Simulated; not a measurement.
# Fe2P2O7, PBE +U: a self-consistent calculation at fixed positions

Program: an electronic-structure code (development build), plane waves with its own PAW datasets. The cell matches entry 2300034 of the Crystallography Open Database, at 1.037 times its volume per atom.

## Input

Lengths are in Å, energies in eV and positions fractional. Keys for the starting density, mixing and convergence are left out.

```yaml
crystal:
  lattice:
    - [3.17640809, 4.2711418, 0.0]
    - [3.54787862, -4.2711418, 0.0]
    - [1.08533004, 0.08137369, -4.41791609]
  atoms:
    - { symbol: Fe, position: [0.3197, 0.6995, 0.517] }
    - { symbol: Fe, position: [0.6803, 0.3005, 0.483] }
    - { symbol: P, position: [0.7878, 0.789, 0.9101] }
    - { symbol: P, position: [0.2122, 0.211, 0.0899] }
    - { symbol: O, position: [0.0, 0.0, 0.0] }
    - { symbol: O, position: [0.3795, 0.3701, 0.7852] }
    - { symbol: O, position: [0.6205, 0.6299, 0.2148] }
    - { symbol: O, position: [0.9379, 0.6405, 0.7259] }
    - { symbol: O, position: [0.0621, 0.3595, 0.2741] }
    - { symbol: O, position: [0.6272, 0.9218, 0.7218] }
    - { symbol: O, position: [0.3728, 0.0782, 0.2782] }
kpoints:
  mp_grid: { grid: [4, 4, 4], shift: [0.5, 0.5, 0.5] }
magnetization:
  spin_polarized: true
scf:
  occupations: { method: gaussian, width: 0.1647 }
hamiltonian:
  pseudopotentials: { kind: paw }
  xc: pbe
  hubbard:
    projectors: all-electron-ortho-atomic
    sites:
      - { species: Fe, l: d, u_eff: 4.34 }
      - { species: O, l: p, u_eff: 3.4 }
basis:
  ecutwfc: 420
```

## Result

- Free energy: -14436.7799 eV per cell, -1312.4345 eV per atom (its zero depends on the PAW datasets)
- Energy extrapolated to zero smearing: -14436.7799 eV per cell
- Valence electrons: 84
- k-points at the start of the run: 32
- Spin: collinear
- Total spin moment of the cell: about 8.0 μB

Electrons near each atom are the smooth valence density's integral over a sphere (radii in Å: Fe 1.40, P 1.39, O 0.95). The spheres may overlap, only waves up to 11 Å⁻¹ are summed, and the values aren't ionic charges. The spin moments are the program's own, from other spheres that don't overlap.

| Atom | Electrons | Spin moment, μB |
|---|---|---|
| Fe 1 | 15.12 | 3.45 |
| Fe 2 | 15.12 | 3.45 |
| P 3 | 9.56 | 0.01 |
| P 4 | 9.56 | 0.01 |
| O 5 | 6.12 | 0.00 |
| O 6 | 5.96 | 0.03 |
| O 7 | 5.96 | 0.03 |
| O 8 | 5.96 | 0.03 |
| O 9 | 5.96 | 0.03 |
| O 10 | 5.94 | 0.03 |
| O 11 | 5.94 | 0.03 |

Long-wave Fourier components of the smooth valence density, as its integral over the cell times exp(-iG·r), in electrons:

| h k l | d, Å | Re | Im |
|---|---|---|---|
| 0 1 0 | 5.305 | -6.50 | 0.00 |
| 1 0 0 | 5.071 | -10.3 | 0.00 |
| 0 0 1 | 4.418 | -17.5 | 0.00 |
| 1 -1 0 | 4.270 | -4.05 | 0.00 |
| 0 1 1 | 3.749 | 1.41 | 0.00 |
| 1 0 1 | 3.713 | 10.4 | 0.00 |
| 1 1 0 | 3.261 | 7.37 | 0.00 |
| 0 1 -1 | 3.125 | 19.1 | 0.00 |
| 1 -1 1 | 3.099 | 25.4 | 0.00 |
| 1 0 -1 | 3.047 | 16.2 | 0.00 |
| 1 -1 -1 | 3.043 | 27.4 | 0.00 |
| 1 1 1 | 2.987 | -33.3 | 0.00 |
| 1 -2 0 | 2.655 | 14.9 | 0.00 |
| 0 2 0 | 2.652 | -12.2 | 0.00 |

This state isn't known to be the ground state.
